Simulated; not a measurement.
# I3SbCs, a composed functional: a self-consistent calculation at fixed positions

Program: an electronic-structure code (development build), plane waves with its own PAW datasets. The cell is a known structure type with other elements put in, then strained and with its atoms displaced. It was generated, and needn't be a real material.

## Input

Lengths are in Å, energies in eV and positions fractional. Keys for the starting density, mixing and convergence are left out.

```yaml
crystal:
  lattice:
    - [6.398563, -0.087791, 0.11483]
    - [-0.087791, 6.376895, 0.105207]
    - [0.11483, 0.105207, 6.32267]
  atoms:
    - { symbol: I, position: [0.983966, 0.527257, 0.488033] }
    - { symbol: I, position: [0.482308, 0.999985, 0.495936] }
    - { symbol: I, position: [0.512077, 0.513314, 0.04335] }
    - { symbol: Sb, position: [0.493188, 0.493448, 0.487166] }
    - { symbol: Cs, position: [0.995311, 0.003226, 0.010389] }
kpoints:
  mp_grid: { grid: [3, 3, 3], shift: [0.0, 0.0, 0.0] }
magnetization:
  spin_polarized: false
scf:
  occupations: { method: fermi_dirac }
  lower_state_search: "off"
hamiltonian:
  pseudopotentials: { kind: paw }
  xc: { exchange: r2scan, correlation: pbesol }
basis:
  ecutwfc: 500
```

## Result

- Free energy: -34821.3582 eV per cell, -6964.2716 eV per atom (its zero depends on the PAW datasets)
- Energy extrapolated to zero smearing: -34821.2911 eV per cell
- Valence electrons: 75
- k-points at the start of the run: 14
- Spin: not polarised

Electrons near each atom are the smooth valence density's integral over a sphere (radii in Å: I 1.40, Sb 1.40, Cs 1.40). The spheres may overlap, only waves up to 11 Å⁻¹ are summed, and the values aren't ionic charges.

| Atom | Electrons |
|---|---|
| I 1 | 15.07 |
| I 2 | 15.07 |
| I 3 | 15.09 |
| Sb 4 | 12.84 |
| Cs 5 | 6.67 |

Long-wave Fourier components of the smooth valence density, as its integral over the cell times exp(-iG·r), in electrons:

| h k l | d, Å | Re | Im |
|---|---|---|---|
| 1 0 0 | 6.394 | -21.1 | 0.62 |
| 0 1 0 | 6.372 | -20.9 | 3.15 |
| 0 0 1 | 6.317 | -21.8 | -6.99 |
| 1 -1 0 | 4.579 | 3.83 | -4.70 |
| 1 0 1 | 4.579 | 4.16 | 5.24 |
| 0 1 1 | 4.564 | 4.05 | 3.95 |
| 1 1 0 | 4.451 | 3.05 | -1.61 |
| 1 0 -1 | 4.413 | 3.40 | -1.69 |
| 0 1 -1 | 4.412 | 3.05 | -5.51 |
| 1 1 1 | 3.726 | 28.6 | -5.23 |
| 1 -1 1 | 3.711 | 28.4 | 1.65 |
| 1 -1 -1 | 3.704 | 28.8 | 7.90 |
| 1 1 -1 | 3.557 | 28.4 | 0.86 |
| 2 0 0 | 3.197 | 43.9 | 3.89 |

This state isn't known to be the ground state.
